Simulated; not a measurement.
# Rh4Sm2, a composed functional: a self-consistent calculation at fixed positions

Program: an electronic-structure code (development build), plane waves with its own PAW datasets. The cell is a known structure type with other elements put in, at an estimated volume. It was generated, and needn't be a real material.

## Input

Lengths are in Å, energies in eV and positions fractional. Keys for the starting density, mixing and convergence are left out.

```yaml
crystal:
  lattice:
    - [0.0, 3.75512, 3.75512]
    - [3.75512, 0.0, 3.75512]
    - [3.75512, 3.75512, 0.0]
  atoms:
    - { symbol: Rh, position: [0.625, 0.625, 0.625] }
    - { symbol: Rh, position: [0.125, 0.625, 0.625] }
    - { symbol: Rh, position: [0.625, 0.625, 0.125] }
    - { symbol: Rh, position: [0.625, 0.125, 0.625] }
    - { symbol: Sm, position: [0.0, 0.0, 0.0] }
    - { symbol: Sm, position: [0.25, 0.25, 0.25] }
kpoints:
  mp_grid: { grid: [4, 4, 4], shift: [0.0, 0.0, 0.0] }
magnetization:
  spin_polarized: false
scf:
  occupations: { method: fermi_dirac }
  lower_state_search: "off"
hamiltonian:
  pseudopotentials: { kind: paw }
  xc: { exchange: rpw86, correlation: none }
basis:
  ecutwfc: 420
```

## Result

- Free energy: -41941.0938 eV per cell, -6990.1823 eV per atom (its zero depends on the PAW datasets)
- Energy extrapolated to zero smearing: -41940.6659 eV per cell
- Valence electrons: 100
- k-points at the start of the run: 8
- Spin: not polarised

Electrons near each atom are the smooth valence density's integral over a sphere (radii in Å: Rh 1.40, Sm 1.40). The spheres may overlap, only waves up to 11 Å⁻¹ are summed, and the values aren't ionic charges.

| Atom | Electrons |
|---|---|
| Rh 1 | 16.44 |
| Rh 2 | 16.44 |
| Rh 3 | 16.44 |
| Rh 4 | 16.44 |
| Sm 5 | 13.87 |
| Sm 6 | 13.87 |

Long-wave Fourier components of the smooth valence density, as its integral over the cell times exp(-iG·r), in electrons:

| h k l | d, Å | Re | Im |
|---|---|---|---|
| 0 0 1 | 4.336 | -7.58 | 7.58 |
| 0 1 0 | 4.336 | -7.58 | 7.58 |
| 1 0 0 | 4.336 | -7.58 | 7.58 |
| 1 1 1 | 4.336 | -7.58 | -7.58 |
| 0 1 -1 | 2.655 | 15.0 | 0.00 |
| 1 0 -1 | 2.655 | 15.0 | 0.00 |
| 1 1 2 | 2.655 | 15.0 | 0.00 |
| 1 2 1 | 2.655 | 15.0 | 0.00 |
| 1 -1 0 | 2.655 | 15.0 | 0.00 |
| 2 1 1 | 2.655 | 15.0 | 0.00 |
| 0 1 2 | 2.264 | 17.5 | 17.5 |
| 0 2 1 | 2.264 | 17.5 | 17.5 |
| 1 0 2 | 2.264 | 17.5 | 17.5 |
| 1 1 -1 | 2.264 | 17.5 | -17.5 |

A later search on this cell and these settings reached a lower state, so the state above isn't the ground state.
